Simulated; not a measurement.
# Si2Ru2Er, PBE: a self-consistent calculation at fixed positions

Program: an electronic-structure code (development build), plane waves with its own PAW datasets. The cell is disordered. It was generated, and needn't be a real material.

## Input

Lengths are in Å, energies in eV and positions fractional. Keys for the starting density, mixing and convergence are left out.

```yaml
crystal:
  lattice:
    - [4.387938, -0.758629, 0.21953]
    - [-0.482103, 5.340091, 0.317032]
    - [0.91292, -0.867181, 3.821739]
  atoms:
    - { symbol: Si, position: [0.87067, 0.47341, 0.824496] }
    - { symbol: Si, position: [0.674914, 0.650545, 0.367449] }
    - { symbol: Ru, position: [0.103301, 0.899751, 0.616729] }
    - { symbol: Ru, position: [0.482128, 0.830713, 0.9739] }
    - { symbol: Er, position: [0.193673, 0.302921, 0.175668] }
kpoints:
  mp_grid: { grid: [4, 4, 5], shift: [0.5, 0.5, 0.5] }
magnetization:
  spin_polarized: false
scf:
  occupations: { method: fermi_dirac }
  lower_state_search: "off"
hamiltonian:
  pseudopotentials: { kind: paw }
  xc: pbe
basis:
  ecutwfc: 420
```

## Result

- Free energy: -25114.2338 eV per cell, -5022.8468 eV per atom (its zero depends on the PAW datasets)
- Energy extrapolated to zero smearing: -25113.9543 eV per cell
- Valence electrons: 62
- k-points at the start of the run: 40
- Spin: not polarised

Electrons near each atom are the smooth valence density's integral over a sphere (radii in Å: Si 1.40, Ru 1.40, Er 1.40). The spheres may overlap, only waves up to 11 Å⁻¹ are summed, and the values aren't ionic charges.

| Atom | Electrons |
|---|---|
| Si 1 | 3.63 |
| Si 2 | 3.83 |
| Ru 3 | 15.25 |
| Ru 4 | 15.23 |
| Er 5 | 20.25 |

Long-wave Fourier components of the smooth valence density, as its integral over the cell times exp(-iG·r), in electrons:

| h k l | d, Å | Re | Im |
|---|---|---|---|
| 0 1 0 | 5.163 | 7.04 | 3.58 |
| 1 0 0 | 4.146 | 4.10 | -21.5 |
| 0 0 1 | 3.807 | 9.90 | -4.96 |
| 1 -1 0 | 3.633 | 9.57 | 7.47 |
| 1 0 1 | 3.290 | -21.7 | -2.90 |
| 0 1 -1 | 3.238 | 13.8 | -13.2 |
| 1 -1 1 | 3.181 | 10.2 | 8.27 |
| 1 1 0 | 2.941 | -9.52 | -10.9 |
| 0 1 1 | 2.916 | -19.7 | 6.92 |
| 0 2 0 | 2.582 | -11.7 | 22.5 |
| 1 1 1 | 2.493 | -13.5 | 8.79 |
| 1 0 -1 | 2.485 | -2.90 | -2.39 |
| 1 -2 0 | 2.437 | -9.75 | 5.99 |
| 1 -2 1 | 2.355 | 9.55 | 23.3 |

This state isn't known to be the ground state.
